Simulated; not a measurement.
# Zn2Ni2Cu4, r2SCAN +U: a self-consistent calculation at fixed positions

Program: an electronic-structure code (development build), plane waves with its own PAW datasets. The cell is strained, with displaced atoms. It was generated, and needn't be a real material.

## Input

Lengths are in Å, energies in eV and positions fractional. Keys for the starting density, mixing and convergence are left out.

```yaml
crystal:
  lattice:
    - [7.211132, -0.043558, 0.086386]
    - [-0.021779, 3.534118, -0.01927]
    - [0.043193, -0.01927, 3.570361]
  atoms:
    - { symbol: Zn, position: [0.249173, 0.498366, 0.984073] }
    - { symbol: Zn, position: [0.745699, 0.494493, 0.005612] }
    - { symbol: Ni, position: [0.989255, 0.01328, 0.994207], spin: 2.0 }
    - { symbol: Ni, position: [0.497732, 0.989528, 0.009741], spin: 2.0 }
    - { symbol: Cu, position: [0.981227, 0.490754, 0.498685], spin: 1.0 }
    - { symbol: Cu, position: [0.519136, 0.484458, 0.476758], spin: 1.0 }
    - { symbol: Cu, position: [0.233462, 0.994792, 0.525827], spin: 1.0 }
    - { symbol: Cu, position: [0.758188, 0.97058, 0.468842], spin: 1.0 }
kpoints:
  mp_grid: { grid: [3, 5, 5], shift: [0.5, 0.5, 0.5] }
magnetization:
  spin_polarized: true
scf:
  occupations: { method: fermi_dirac }
hamiltonian:
  pseudopotentials: { kind: paw }
  xc: r2scan
  hubbard:
    sites:
      - { species: Cu, l: d, u_eff: 2.05 }
      - { species: Ni, l: d, u_eff: 1.87 }
    projectors: atomic
basis:
  ecutwfc: 500
```

## Result

- Free energy: -44865.4085 eV per cell, -5608.1761 eV per atom (its zero depends on the PAW datasets)
- Energy extrapolated to zero smearing: -44865.3788 eV per cell
- Valence electrons: 136
- k-points at the start of the run: 38
- Spin: collinear, with every site's spin moment under 0.01 μB

Electrons near each atom are the smooth valence density's integral over a sphere (radii in Å: Zn 1.40, Ni 1.38, Cu 1.40). The spheres may overlap, only waves up to 11 Å⁻¹ are summed, and the values aren't ionic charges.

| Atom | Electrons |
|---|---|
| Zn 1 | 11.65 |
| Zn 2 | 11.88 |
| Ni 3 | 18.00 |
| Ni 4 | 17.89 |
| Cu 5 | 19.02 |
| Cu 6 | 18.95 |
| Cu 7 | 18.87 |
| Cu 8 | 19.09 |

Long-wave Fourier components of the smooth valence density, as the integral over the cell of the density times exp(-iG·r), in electrons:

| h k l | d, Å | Re | Im |
|---|---|---|---|
| 1 0 0 | 7.209 | 2.52 | 5.27 |
| 2 0 0 | 3.605 | 10.5 | 0.12 |
| 0 0 1 | 3.569 | -14.1 | -2.70 |
| 0 1 0 | 3.534 | 10.8 | 0.29 |
| 1 0 1 | 3.230 | 4.13 | 0.81 |
| 1 -1 0 | 3.188 | 4.10 | -1.68 |
| 1 0 -1 | 3.169 | -9.40 | -6.27 |
| 1 1 0 | 3.158 | 0.71 | -4.30 |
| 2 0 1 | 2.567 | 9.99 | 0.61 |
| 2 -1 0 | 2.539 | -12.0 | 5.95 |
| 0 1 -1 | 2.525 | 9.74 | -2.20 |
| 2 1 0 | 2.508 | -12.3 | -3.59 |
| 2 0 -1 | 2.506 | 9.41 | 5.26 |
| 0 1 1 | 2.498 | 10.3 | -0.49 |

This state isn't known to be the ground state.
